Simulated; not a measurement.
# O3YCr, PBE: a self-consistent calculation at fixed positions

Program: an electronic-structure code (development build), plane waves with its own PAW datasets. The cell is a known structure type with other elements put in, at an estimated volume. It was generated, and needn't be a real material.

## Input

Lengths are in Å, energies in eV and positions fractional. Keys for the starting density, mixing and convergence are left out.

```yaml
crystal:
  lattice:
    - [3.772392, 0.0, 0.0]
    - [0.0, 3.772392, 0.0]
    - [0.0, 0.0, 3.772392]
  atoms:
    - { symbol: O, position: [0.5, 0.5, 0.0] }
    - { symbol: O, position: [0.0, 0.5, 0.5] }
    - { symbol: O, position: [0.5, 0.0, 0.5] }
    - { symbol: "Y", position: [0.0, 0.0, 0.0] }
    - { symbol: Cr, position: [0.5, 0.5, 0.5] }
kpoints:
  mp_grid: { grid: [5, 5, 5], shift: [0.5, 0.5, 0.5] }
magnetization:
  spin_polarized: false
scf:
  occupations: { method: methfessel_paxton, width: 0.0145 }
  lower_state_search: "off"
hamiltonian:
  pseudopotentials: { kind: paw }
  xc: pbe
basis:
  ecutwfc: 420
```

## Result

- Free energy: -8933.0524 eV per cell, -1786.6105 eV per atom (its zero depends on the PAW datasets)
- Energy extrapolated to zero smearing: -8933.0521 eV per cell
- Valence electrons: 43
- k-points at the start of the run: 10
- Spin: not polarised

Electrons near each atom are the smooth valence density's integral over a sphere (radii in Å: O 0.95, Y 1.40, Cr 1.40). The spheres may overlap, only waves up to 11 Å⁻¹ are summed, and the values aren't ionic charges.

| Atom | Electrons |
|---|---|
| O 1 | 5.76 |
| O 2 | 5.76 |
| O 3 | 5.76 |
| Y 4 | 8.67 |
| Cr 5 | 15.19 |

Long-wave Fourier components of the smooth valence density, as the integral over the cell of the density times exp(-iG·r), in electrons:

| h k l | d, Å | Re | Im |
|---|---|---|---|
| 0 0 1 | 3.772 | -9.16 | 0.00 |
| 0 1 0 | 3.772 | -9.16 | 0.00 |
| 1 0 0 | 3.772 | -9.16 | 0.00 |
| 0 1 1 | 2.667 | 8.96 | 0.00 |
| 0 1 -1 | 2.667 | 8.96 | 0.00 |
| 1 0 1 | 2.667 | 8.96 | 0.00 |
| 1 0 -1 | 2.667 | 8.96 | 0.00 |
| 1 1 0 | 2.667 | 8.96 | 0.00 |
| 1 -1 0 | 2.667 | 8.96 | 0.00 |
| 1 1 1 | 2.178 | 6.28 | 0.00 |
| 1 1 -1 | 2.178 | 6.28 | 0.00 |
| 1 -1 1 | 2.178 | 6.28 | 0.00 |
| 1 -1 -1 | 2.178 | 6.28 | 0.00 |
| 0 0 2 | 1.886 | 16.9 | 0.00 |

This state isn't known to be the ground state. Spin polarisation was switched off, and a magnetic state may lie much lower.
